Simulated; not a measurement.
# Ni2Si2Yb, PBE +U: a self-consistent calculation at fixed positions

Program: an electronic-structure code (development build), plane waves with its own PAW datasets. The cell is strained, with displaced atoms. It was generated, and needn't be a real material.

## Input

Lengths are in Å, energies in eV and positions fractional. Keys for the starting density, mixing and convergence are left out.

```yaml
crystal:
  lattice:
    - [0.021692, 3.952412, 0.001079]
    - [3.946152, 0.021692, 0.00925]
    - [1.972641, 1.985737, -4.906635]
  atoms:
    - { symbol: Ni, position: [0.74809, 0.269586, 0.483222] }
    - { symbol: Ni, position: [0.254106, 0.747291, 0.487243] }
    - { symbol: Si, position: [0.369105, 0.359937, 0.254493] }
    - { symbol: Si, position: [0.642764, 0.593658, 0.766483] }
    - { symbol: Yb, position: [0.990554, 0.03801, 0.976211] }
kpoints:
  mp_grid: { grid: [5, 5, 4], shift: [0.0, 0.5, 0.5] }
magnetization:
  spin_polarized: true
scf:
  occupations: { method: gaussian, width: 0.0176 }
hamiltonian:
  pseudopotentials: { kind: paw }
  xc: pbe
  hubbard:
    projectors: atomic
    sites:
      - { species: Ni, l: d, u_eff: 1.98 }
      - { species: Yb, l: f, u_eff: 2.65 }
basis:
  ecutwfc: 420
```

## Result

- Free energy: -26747.4808 eV per cell, -5349.4962 eV per atom (its zero depends on the PAW datasets)
- Energy extrapolated to zero smearing: -26747.4804 eV per cell
- Valence electrons: 68
- k-points at the start of the run: 50
- Spin: collinear, with every site's spin moment under 0.01 μB

Electrons near each atom are the smooth valence density's integral over a sphere (radii in Å: Ni 1.38, Si 1.40, Yb 1.40). The spheres may overlap, only waves up to 11 Å⁻¹ are summed, and the values aren't ionic charges.

| Atom | Electrons |
|---|---|
| Ni 1 | 17.92 |
| Ni 2 | 17.92 |
| Si 3 | 3.77 |
| Si 4 | 3.62 |
| Yb 5 | 22.16 |

Long-wave Fourier components of the smooth valence density, as its integral over the cell times exp(-iG·r), in electrons:

| h k l | d, Å | Re | Im |
|---|---|---|---|
| 0 0 1 | 4.912 | -11.7 | 0.03 |
| 0 1 0 | 3.667 | 13.2 | -4.62 |
| 1 0 0 | 3.667 | 15.5 | 1.19 |
| 1 0 1 | 3.666 | 16.2 | 4.18 |
| 0 1 1 | 3.656 | 17.5 | -1.78 |
| 1 1 1 | 2.808 | -8.85 | -1.27 |
| 1 -1 0 | 2.777 | -9.53 | 3.06 |
| 0 1 -1 | 2.526 | 16.3 | -5.70 |
| 1 0 -1 | 2.522 | 15.6 | -1.32 |
| 1 0 2 | 2.521 | 13.3 | 4.83 |
| 0 1 2 | 2.514 | 14.2 | 0.75 |
| 0 0 2 | 2.456 | 36.6 | 8.89 |
| 1 1 0 | 2.442 | 38.3 | -4.00 |
| 1 1 2 | 2.434 | 38.3 | 4.73 |

This state isn't known to be the ground state.
